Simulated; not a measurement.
# Pd2F7YCu3, a composed functional: a self-consistent calculation at fixed positions

Program: an electronic-structure code (development build), plane waves with its own PAW datasets. The cell is a known structure type with other elements put in, at an estimated volume. It was generated, and needn't be a real material.

## Input

Lengths are in Å, energies in eV and positions fractional. Keys for the starting density, mixing and convergence are left out.

```yaml
crystal:
  lattice:
    - [3.65007926, 0.0, 0.0]
    - [0.0, 3.73168154, 0.0]
    - [0.0, 0.0, 10.91303713]
  atoms:
    - { symbol: Pd, position: [0.5, 0.5, 0.19257] }
    - { symbol: Pd, position: [0.5, 0.5, 0.80743] }
    - { symbol: F, position: [0.0, 0.5, 0.0] }
    - { symbol: F, position: [0.0, 0.0, 0.16342] }
    - { symbol: F, position: [0.0, 0.0, 0.83658] }
    - { symbol: "Y", position: [0.5, 0.5, 0.5] }
    - { symbol: F, position: [0.5, 0.0, 0.37342] }
    - { symbol: F, position: [0.5, 0.0, 0.62658] }
    - { symbol: Cu, position: [0.0, 0.0, 0.0] }
    - { symbol: Cu, position: [0.0, 0.0, 0.34259] }
    - { symbol: Cu, position: [0.0, 0.0, 0.65741] }
    - { symbol: F, position: [0.0, 0.5, 0.37305] }
    - { symbol: F, position: [0.0, 0.5, 0.62695] }
kpoints:
  mp_grid: { grid: [5, 5, 2], shift: [0.0, 0.0, 0.5] }
magnetization:
  spin_polarized: false
scf:
  occupations: { method: fermi_dirac }
  lower_state_search: "off"
hamiltonian:
  pseudopotentials: { kind: paw }
  xc: { exchange: { b88: 0.65, pbe: 0.35 }, correlation: pbe }
basis:
  ecutwfc: 420
```

## Result

- Free energy: -43377.1472 eV per cell, -3336.7036 eV per atom (its zero depends on the PAW datasets)
- Energy extrapolated to zero smearing: -43377.0374 eV per cell
- Valence electrons: 153
- k-points at the start of the run: 9
- Spin: not polarised

Electrons near each atom are the smooth valence density's integral over a sphere (radii in Å: Pd 1.40, F 0.96, Y 1.40, Cu 1.40). The spheres may overlap, only waves up to 11 Å⁻¹ are summed, and the values aren't ionic charges.

| Atom | Electrons |
|---|---|
| Pd 1 | 17.03 |
| Pd 2 | 17.03 |
| F 3 | 6.74 |
| F 4 | 6.75 |
| F 5 | 6.75 |
| Y 6 | 9.02 |
| F 7 | 6.83 |
| F 8 | 6.83 |
| Cu 9 | 19.76 |
| Cu 10 | 19.80 |
| Cu 11 | 19.80 |
| F 12 | 6.82 |
| F 13 | 6.82 |

Long-wave Fourier components of the smooth valence density, as its integral over the cell times exp(-iG·r), in electrons:

| h k l | d, Å | Re | Im |
|---|---|---|---|
| 0 0 1 | 10.913 | -4.89 | 0.00 |
| 0 0 2 | 5.457 | -11.8 | 0.00 |
| 0 1 0 | 3.732 | 19.7 | 0.00 |
| 1 0 0 | 3.650 | 31.7 | 0.00 |
| 0 0 3 | 3.638 | 27.8 | 0.00 |
| 0 1 1 | 3.531 | -4.63 | 0.00 |
| 0 1 -1 | 3.531 | -4.63 | 0.00 |
| 1 0 1 | 3.462 | 7.00 | 0.00 |
| 1 0 -1 | 3.462 | 7.00 | 0.00 |
| 0 1 2 | 3.080 | 5.14 | 0.00 |
| 0 1 -2 | 3.080 | 5.14 | 0.00 |
| 1 0 2 | 3.034 | 16.0 | 0.00 |
| 1 0 -2 | 3.034 | 16.0 | 0.00 |
| 0 0 4 | 2.728 | -19.0 | 0.00 |

This state isn't known to be the ground state.
